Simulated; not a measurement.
# Li2O4H2, a composed functional: a self-consistent calculation at fixed positions

Program: an electronic-structure code (development build), plane waves with its own PAW datasets. The cell is a known structure type with other elements put in, then strained and with its atoms displaced. It was generated, and needn't be a real material.

## Input

Lengths are in Å, energies in eV and positions fractional. Keys for the starting density, mixing and convergence are left out.

```yaml
crystal:
  lattice:
    - [1.379603, 2.464284, 0.035085]
    - [-1.367462, 2.457274, 0.048499]
    - [-0.04137, 0.148827, 8.399849]
  atoms:
    - { symbol: Li, position: [0.983133, 0.003205, 0.00086] }
    - { symbol: Li, position: [0.00326, 0.001536, 0.500235] }
    - { symbol: O, position: [0.3233, 0.324171, 0.107349] }
    - { symbol: O, position: [0.673917, 0.654334, 0.596025] }
    - { symbol: O, position: [0.306739, 0.327063, 0.39199] }
    - { symbol: O, position: [0.656694, 0.65819, 0.892054] }
    - { symbol: H, position: [0.358031, 0.320643, 0.250789] }
    - { symbol: H, position: [0.692514, 0.653409, 0.751062] }
kpoints:
  mp_grid: { grid: [7, 7, 2], shift: [0.0, 0.5, 0.0] }
magnetization:
  spin_polarized: false
scf:
  occupations: { method: fermi_dirac }
  lower_state_search: "off"
hamiltonian:
  pseudopotentials: { kind: paw }
  xc: { exchange: pbe, correlation: pbe }
total_charge: 1
basis:
  ecutwfc: 420
```

## Result

- Free energy: -2705.4458 eV per cell, -338.1807 eV per atom (its zero depends on the PAW datasets)
- Energy extrapolated to zero smearing: -2705.3187 eV per cell
- Valence electrons: 31
- k-points at the start of the run: 50
- Spin: not polarised

Electrons near each atom are the smooth valence density's integral over a sphere (radii in Å: Li 1.40, O 0.95, H 0.66). The spheres may overlap, only waves up to 11 Å⁻¹ are summed, and the values aren't ionic charges.

| Atom | Electrons |
|---|---|
| Li 1 | 5.23 |
| Li 2 | 5.54 |
| O 3 | 5.37 |
| O 4 | 5.34 |
| O 5 | 5.37 |
| O 6 | 5.38 |
| H 7 | 0.80 |
| H 8 | 0.73 |

Long-wave Fourier components of the smooth valence density, as its integral over the cell times exp(-iG·r), in electrons:

| h k l | d, Å | Re | Im |
|---|---|---|---|
| 0 0 1 | 8.396 | -0.23 | -0.34 |
| 0 0 2 | 4.198 | 8.27 | 0.21 |
| 0 0 3 | 2.799 | -0.83 | 0.28 |
| 1 1 0 | 2.460 | -4.81 | -0.84 |
| 1 0 0 | 2.404 | -3.52 | -0.21 |
| 0 1 0 | 2.393 | -4.27 | -0.51 |
| 1 1 1 | 2.383 | 8.35 | 1.30 |
| 1 1 -1 | 2.339 | -7.34 | -0.51 |
| 0 1 1 | 2.317 | -7.76 | -0.49 |
| 1 0 1 | 2.316 | -8.61 | -0.23 |
| 1 0 -1 | 2.306 | 7.68 | 0.33 |
| 0 1 -1 | 2.286 | 7.99 | 0.24 |
| 1 1 2 | 2.155 | 2.31 | -0.58 |
| 0 1 2 | 2.102 | 1.70 | 0.16 |

This state isn't known to be the ground state.
